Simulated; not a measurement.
# S3Cd2Sb4, revPBE: a self-consistent calculation at fixed positions

Program: an electronic-structure code (development build), plane waves with its own PAW datasets. The cell is a known structure type with other elements put in, then strained and with its atoms displaced. It was generated, and needn't be a real material.

## Input

Lengths are in Å, energies in eV and positions fractional. Keys for the starting density, mixing and convergence are left out.

```yaml
crystal:
  lattice:
    - [-0.005909, 4.466247, 0.023821]
    - [8.476196, -2.243948, 0.022291]
    - [2.732932, -0.038339, -6.6672]
  atoms:
    - { symbol: S, position: [0.145377, 0.297583, 0.393926] }
    - { symbol: S, position: [0.853902, 0.721198, 0.591846] }
    - { symbol: S, position: [0.011404, 0.989065, 0.995251] }
    - { symbol: Cd, position: [0.331524, 0.660446, 0.974262] }
    - { symbol: Cd, position: [0.674096, 0.31814, 0.037583] }
    - { symbol: Sb, position: [0.199896, 0.394561, 0.811385] }
    - { symbol: Sb, position: [0.766058, 0.586678, 0.192302] }
    - { symbol: Sb, position: [0.517364, 0.999579, 0.67926] }
    - { symbol: Sb, position: [0.496468, 0.985578, 0.341411] }
kpoints:
  mp_grid: { grid: [4, 3, 3], shift: [0.0, 0.0, 0.0] }
magnetization:
  spin_polarized: false
scf:
  occupations: { method: gaussian, width: 0.0215 }
  lower_state_search: "off"
hamiltonian:
  pseudopotentials: { kind: paw }
  xc: revpbe
basis:
  ecutwfc: 420
```

## Result

- Free energy: -45191.8096 eV per cell, -5021.3122 eV per atom (its zero depends on the PAW datasets)
- Energy extrapolated to zero smearing: -45191.8079 eV per cell
- Valence electrons: 118
- k-points at the start of the run: 19
- Spin: not polarised

Electrons near each atom are the smooth valence density's integral over a sphere (radii in Å: S 1.32, Cd 1.40, Sb 1.40). The spheres may overlap, only waves up to 11 Å⁻¹ are summed, and the values aren't ionic charges.

| Atom | Electrons |
|---|---|
| S 1 | 4.96 |
| S 2 | 4.95 |
| S 3 | 4.99 |
| Cd 4 | 18.86 |
| Cd 5 | 18.83 |
| Sb 6 | 12.97 |
| Sb 7 | 12.99 |
| Sb 8 | 13.00 |
| Sb 9 | 13.01 |

Long-wave Fourier components of the smooth valence density, as its integral over the cell times exp(-iG·r), in electrons:

| h k l | d, Å | Re | Im |
|---|---|---|---|
| 0 1 0 | 7.853 | -10.1 | -0.73 |
| 0 0 1 | 6.678 | 29.3 | -0.81 |
| 0 1 1 | 6.413 | -27.5 | 0.34 |
| 0 1 -1 | 4.345 | -29.5 | -4.09 |
| 1 0 0 | 4.298 | -24.0 | 1.46 |
| 1 -1 0 | 4.294 | -22.2 | 3.67 |
| 0 2 1 | 4.130 | -25.2 | -3.02 |
| 0 2 0 | 3.927 | 8.84 | 1.88 |
| 1 -1 -1 | 3.813 | 16.6 | 0.81 |
| 1 0 1 | 3.776 | 17.1 | 1.00 |
| 0 1 2 | 3.598 | -5.58 | 2.40 |
| 1 0 -1 | 3.471 | -21.3 | -2.35 |
| 1 -1 1 | 3.439 | -22.4 | 0.20 |
| 1 1 0 | 3.400 | -6.84 | -0.66 |

This state isn't known to be the ground state.
